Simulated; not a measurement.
# S4O16H8, PBE: a self-consistent calculation at fixed positions

Program: an electronic-structure code (development build), plane waves with its own PAW datasets. The cell is a slab in vacuum. It was generated, and needn't be a real material.

## Input

Lengths are in Å, energies in eV and positions fractional. Keys for the starting density, mixing and convergence are left out.

```yaml
crystal:
  lattice:
    - [4.712007, 0.0, 0.0]
    - [1.950313, -8.002727, 0.0]
    - [0.0, 0.0, 17.466983]
  atoms:
    - { symbol: S, position: [0.624816, 0.236209, 0.05201] }
    - { symbol: S, position: [0.187641, 0.138546, 0.276034] }
    - { symbol: S, position: [0.213157, 0.741172, 0.020622] }
    - { symbol: S, position: [0.764673, 0.661217, 0.248057] }
    - { symbol: O, position: [0.067333, 0.093824, 0.208435] }
    - { symbol: O, position: [0.614983, 0.007508, 0.437633] }
    - { symbol: O, position: [0.88353, 0.298346, 0.0507] }
    - { symbol: O, position: [0.443, 0.218174, 0.281075] }
    - { symbol: O, position: [0.306147, 0.783624, 0.089196] }
    - { symbol: O, position: [0.862453, 0.700577, 0.324022] }
    - { symbol: O, position: [0.963373, 0.67298, 0.014428] }
    - { symbol: O, position: [0.514407, 0.577709, 0.242696] }
    - { symbol: O, position: [0.715984, 0.073119, 0.098685] }
    - { symbol: O, position: [0.267412, 0.979214, 0.327813] }
    - { symbol: O, position: [0.413206, 0.350203, 0.097487] }
    - { symbol: O, position: [0.93091, 0.26408, 0.326577] }
    - { symbol: O, position: [0.67948, 0.811495, 0.198311] }
    - { symbol: O, position: [0.22833, 0.723911, 0.431136] }
    - { symbol: O, position: [0.007361, 0.524412, 0.204494] }
    - { symbol: O, position: [0.541959, 0.442236, 0.43619] }
    - { symbol: H, position: [0.825972, 0.077735, 0.145241] }
    - { symbol: H, position: [0.359738, 0.00058, 0.376514] }
    - { symbol: H, position: [0.207944, 0.325394, 0.085463] }
    - { symbol: H, position: [0.769086, 0.237294, 0.316366] }
    - { symbol: H, position: [0.5573, 0.804235, 0.150019] }
    - { symbol: H, position: [0.105164, 0.715244, 0.386392] }
    - { symbol: H, position: [0.196824, 0.548477, 0.206045] }
    - { symbol: H, position: [0.708345, 0.467107, 0.438127] }
kpoints:
  mp_grid: { grid: [4, 3, 1], shift: [0.0, 0.0, 0.0] }
magnetization:
  spin_polarized: false
scf:
  occupations: { method: fermi_dirac, width: 0.0101 }
  lower_state_search: "off"
hamiltonian:
  pseudopotentials: { kind: paw }
  xc: pbe
basis:
  ecutwfc: 420
```

## Result

- Free energy: -12790.0796 eV per cell, -456.7886 eV per atom (its zero depends on the PAW datasets)
- Energy extrapolated to zero smearing: -12790.0689 eV per cell
- Valence electrons: 128
- k-points at the start of the run: 7
- Spin: not polarised

Electrons near each atom are the smooth valence density's integral over a sphere (radii in Å: S 1.32, O 0.95, H 0.66). The spheres may overlap, only waves up to 11 Å⁻¹ are summed, and the values aren't ionic charges.

| Atom | Electrons |
|---|---|
| S 1 | 9.06 |
| S 2 | 9.38 |
| S 3 | 8.39 |
| S 4 | 9.51 |
| O 5 | 6.02 |
| O 6 | 5.13 |
| O 7 | 5.98 |
| O 8 | 5.84 |
| O 9 | 6.05 |
| O 10 | 5.89 |
| O 11 | 5.88 |
| O 12 | 5.87 |
| O 13 | 6.07 |
| O 14 | 5.99 |
| O 15 | 6.12 |
| O 16 | 6.02 |
| O 17 | 6.07 |
| O 18 | 5.43 |
| O 19 | 5.99 |
| O 20 | 5.59 |
| H 21 | 1.04 |
| H 22 | 0.99 |
| H 23 | 0.83 |
| H 24 | 1.38 |
| H 25 | 0.88 |
| H 26 | 1.02 |
| H 27 | 1.06 |
| H 28 | 1.38 |

Long-wave Fourier components of the smooth valence density, as its integral over the cell times exp(-iG·r), in electrons:

| h k l | d, Å | Re | Im |
|---|---|---|---|
| 0 0 1 | 17.467 | 15.7 | -83.9 |
| 0 0 2 | 8.733 | -8.63 | -4.53 |
| 0 1 0 | 8.003 | -0.88 | 1.94 |
| 0 1 1 | 7.276 | -4.33 | -3.29 |
| 0 1 -1 | 7.276 | -2.05 | -0.35 |
| 0 1 2 | 5.900 | -5.80 | 4.50 |
| 0 1 -2 | 5.900 | 0.41 | 0.53 |
| 0 0 3 | 5.822 | 13.4 | -14.1 |
| 0 1 3 | 4.708 | -1.97 | -7.21 |
| 0 1 -3 | 4.708 | 4.49 | -0.90 |
| 1 0 0 | 4.578 | -1.52 | 3.11 |
| 1 1 0 | 4.454 | 3.79 | 1.28 |
| 1 0 1 | 4.428 | 9.87 | 3.17 |
| 1 0 -1 | 4.428 | 5.62 | 2.31 |

This state isn't known to be the ground state.
